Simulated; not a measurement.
# LaPd3, PBE: a self-consistent calculation at fixed positions

Program: an electronic-structure code (development build), plane waves with its own PAW datasets. The cell is a known structure type with other elements put in, then strained and with its atoms displaced. It was generated, and needn't be a real material.

## Input

Lengths are in Å, energies in eV and positions fractional. Keys for the starting density, mixing and convergence are left out.

```yaml
crystal:
  lattice:
    - [4.248615, -0.050408, 0.040787]
    - [-0.050408, 4.006734, 0.034465]
    - [0.040787, 0.034465, 4.048549]
  atoms:
    - { symbol: La, position: [0.988642, 0.993398, 0.981612] }
    - { symbol: Pd, position: [0.974879, 0.51371, 0.50427] }
    - { symbol: Pd, position: [0.528976, 0.977435, 0.539176] }
    - { symbol: Pd, position: [0.509529, 0.523494, 0.996084] }
kpoints:
  mp_grid: { grid: [4, 5, 5], shift: [0.5, 0.5, 0.5] }
magnetization:
  spin_polarized: false
scf:
  occupations: { method: fermi_dirac }
  lower_state_search: "off"
hamiltonian:
  pseudopotentials: { kind: paw }
  xc: pbe
basis:
  ecutwfc: 420
```

## Result

- Free energy: -27171.0204 eV per cell, -6792.7551 eV per atom (its zero depends on the PAW datasets)
- Energy extrapolated to zero smearing: -27171.0077 eV per cell
- Valence electrons: 65
- k-points at the start of the run: 50
- Spin: not polarised

Electrons near each atom are the smooth valence density's integral over a sphere (radii in Å: La 1.40, Pd 1.40). The spheres may overlap, only waves up to 11 Å⁻¹ are summed, and the values aren't ionic charges.

| Atom | Electrons |
|---|---|
| La 1 | 8.58 |
| Pd 2 | 17.47 |
| Pd 3 | 17.48 |
| Pd 4 | 17.45 |

Long-wave Fourier components of the smooth valence density, as its integral over the cell times exp(-iG·r), in electrons:

| h k l | d, Å | Re | Im |
|---|---|---|---|
| 1 0 0 | 4.247 | -7.89 | 6.20 |
| 0 0 1 | 4.048 | -7.57 | 4.87 |
| 0 1 0 | 4.005 | -7.90 | 5.50 |
| 1 0 1 | 2.960 | -8.60 | -5.15 |
| 1 -1 0 | 2.950 | -6.68 | 2.02 |
| 1 0 -1 | 2.901 | -7.33 | -0.56 |
| 1 1 0 | 2.879 | -7.75 | -2.23 |
| 0 1 1 | 2.872 | -7.48 | 1.90 |
| 0 1 -1 | 2.822 | -6.51 | -3.22 |
| 1 -1 1 | 2.385 | 28.7 | -1.64 |
| 1 -1 -1 | 2.383 | 30.1 | 2.16 |
| 1 1 1 | 2.375 | 29.7 | -3.40 |
| 1 1 -1 | 2.317 | 28.9 | 0.63 |
| 2 0 0 | 2.123 | 24.9 | -1.09 |

This state isn't known to be the ground state.
